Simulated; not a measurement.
# ZrK2Tl2O6, PBE: a self-consistent calculation at fixed positions

Program: an electronic-structure code (development build), plane waves with its own PAW datasets. The cell is disordered. It was generated, and needn't be a real material.

## Input

Lengths are in Å, energies in eV and positions fractional. Keys for the starting density, mixing and convergence are left out.

```yaml
crystal:
  lattice:
    - [5.90883, 0.1972, -0.215674]
    - [0.606132, 7.043072, 0.881099]
    - [-0.29995, -0.188507, 5.083848]
  atoms:
    - { symbol: Zr, position: [0.025511, 0.995452, 0.653469] }
    - { symbol: K, position: [0.187735, 0.382235, 0.95251] }
    - { symbol: K, position: [0.632454, 0.682906, 0.849159] }
    - { symbol: Tl, position: [0.563253, 0.970802, 0.306967] }
    - { symbol: Tl, position: [0.978231, 0.627003, 0.396264] }
    - { symbol: O, position: [0.623854, 0.431979, 0.347347] }
    - { symbol: O, position: [0.667406, 0.256614, 0.650913] }
    - { symbol: O, position: [0.895877, 0.281841, 0.312297] }
    - { symbol: O, position: [0.917008, 0.919601, 0.123429] }
    - { symbol: O, position: [0.383149, 0.167003, 0.595055] }
    - { symbol: O, position: [0.645445, 0.25426, 0.07493] }
kpoints:
  mp_grid: { grid: [3, 3, 4], shift: [0.5, 0.5, 0.5] }
magnetization:
  spin_polarized: false
scf:
  occupations: { method: fermi_dirac }
  lower_state_search: "off"
hamiltonian:
  pseudopotentials: { kind: paw }
  xc: pbe
basis:
  ecutwfc: 420
```

## Result

- Free energy: -33535.8561 eV per cell, -3048.7142 eV per atom (its zero depends on the PAW datasets)
- Energy extrapolated to zero smearing: -33535.6964 eV per cell
- Valence electrons: 92
- k-points at the start of the run: 18
- Spin: not polarised

Electrons near each atom are the smooth valence density's integral over a sphere (radii in Å: Zr 1.40, K 1.40, Tl 1.40, O 0.95). The spheres may overlap, only waves up to 11 Å⁻¹ are summed, and the values aren't ionic charges.

| Atom | Electrons |
|---|---|
| Zr 1 | 9.64 |
| K 2 | 7.87 |
| K 3 | 7.87 |
| Tl 4 | 11.30 |
| Tl 5 | 11.29 |
| O 6 | 5.31 |
| O 7 | 5.27 |
| O 8 | 5.35 |
| O 9 | 5.48 |
| O 10 | 5.40 |
| O 11 | 5.33 |

Long-wave Fourier components of the smooth valence density, as its integral over the cell times exp(-iG·r), in electrons:

| h k l | d, Å | Re | Im |
|---|---|---|---|
| 0 1 0 | 7.047 | 5.63 | -9.28 |
| 1 0 0 | 5.844 | 2.94 | 18.3 |
| 0 0 1 | 5.050 | -10.0 | -8.94 |
| 1 1 0 | 4.796 | -3.86 | 9.00 |
| 0 1 1 | 4.300 | -2.66 | 1.63 |
| 1 -1 0 | 4.250 | -0.88 | -8.12 |
| 1 0 -1 | 4.040 | -13.6 | -0.83 |
| 0 1 -1 | 3.934 | -5.76 | -0.79 |
| 1 0 1 | 3.634 | 7.26 | -2.51 |
| 0 2 0 | 3.523 | 0.14 | 2.92 |
| 1 1 -1 | 3.520 | -3.94 | -4.17 |
| 1 -1 -1 | 3.491 | 8.26 | -2.55 |
| 1 1 1 | 3.437 | 5.88 | 5.80 |
| 1 2 0 | 3.195 | 4.71 | -6.25 |

This state isn't known to be the ground state.
